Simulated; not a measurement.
# Ta2S4Cs4, r2SCAN: a self-consistent calculation at fixed positions

Program: an electronic-structure code (development build), plane waves with its own PAW datasets. The cell is a known structure type with other elements put in, at an estimated volume. It was generated, and needn't be a real material.

## Input

Lengths are in Å, energies in eV and positions fractional. Keys for the starting density, mixing and convergence are left out.

```yaml
crystal:
  lattice:
    - [0.0, 0.0, 6.450988]
    - [7.632764, 0.0, 0.0]
    - [3.816382, 6.930235, -3.225494]
  atoms:
    - { symbol: Ta, position: [0.25, 0.0, 0.0] }
    - { symbol: Ta, position: [0.75, 0.0, 0.0] }
    - { symbol: S, position: [0.9047, 0.2732, 0.8094] }
    - { symbol: S, position: [0.0953, 0.7268, 0.1906] }
    - { symbol: S, position: [0.5953, 0.0826, 0.1906] }
    - { symbol: S, position: [0.4047, 0.9174, 0.8094] }
    - { symbol: Cs, position: [0.1504, 0.1924, 0.3008] }
    - { symbol: Cs, position: [0.8496, 0.8076, 0.6992] }
    - { symbol: Cs, position: [0.3496, 0.4932, 0.6992] }
    - { symbol: Cs, position: [0.6504, 0.5068, 0.3008] }
kpoints:
  mp_grid: { grid: [3, 3, 3], shift: [0.0, 0.0, 0.5] }
magnetization:
  spin_polarized: false
scf:
  occupations: { method: fermi_dirac }
  lower_state_search: "off"
hamiltonian:
  pseudopotentials: { kind: paw }
  xc: r2scan
basis:
  ecutwfc: 500
```

## Result

- Free energy: -46264.5945 eV per cell, -4626.4594 eV per atom (its zero depends on the PAW datasets)
- Energy extrapolated to zero smearing: -46264.4696 eV per cell
- Valence electrons: 86
- k-points at the start of the run: 8
- Spin: not polarised

Electrons near each atom are the smooth valence density's integral over a sphere (radii in Å: Ta 1.40, S 1.32, Cs 1.40). The spheres may overlap, only waves up to 11 Å⁻¹ are summed, and the values aren't ionic charges.

| Atom | Electrons |
|---|---|
| Ta 1 | 11.20 |
| Ta 2 | 11.20 |
| S 3 | 5.41 |
| S 4 | 5.41 |
| S 5 | 5.41 |
| S 6 | 5.41 |
| Cs 7 | 6.70 |
| Cs 8 | 6.70 |
| Cs 9 | 6.70 |
| Cs 10 | 6.70 |

Long-wave Fourier components of the smooth valence density, as its integral over the cell times exp(-iG·r), in electrons:

| h k l | d, Å | Re | Im |
|---|---|---|---|
| 0 0 1 | 6.930 | 21.4 | 0.00 |
| 0 1 0 | 6.686 | 20.9 | 0.00 |
| 0 1 1 | 6.686 | 20.9 | 0.00 |
| 1 1 1 | 4.016 | -1.68 | 0.00 |
| 1 1 -1 | 4.016 | 1.68 | 0.00 |
| 1 -1 0 | 4.016 | 1.68 | 0.00 |
| 1 -1 -2 | 4.016 | -1.68 | 0.00 |
| 0 1 2 | 3.953 | 25.1 | 0.00 |
| 0 1 -1 | 3.953 | 25.1 | 0.00 |
| 0 2 1 | 3.816 | 0.35 | 0.00 |
| 0 0 2 | 3.465 | -6.94 | 0.00 |
| 0 2 0 | 3.343 | 13.5 | 0.00 |
| 0 2 2 | 3.343 | 13.5 | 0.00 |
| 2 0 -1 | 3.225 | 11.4 | 0.00 |

This state isn't known to be the ground state.
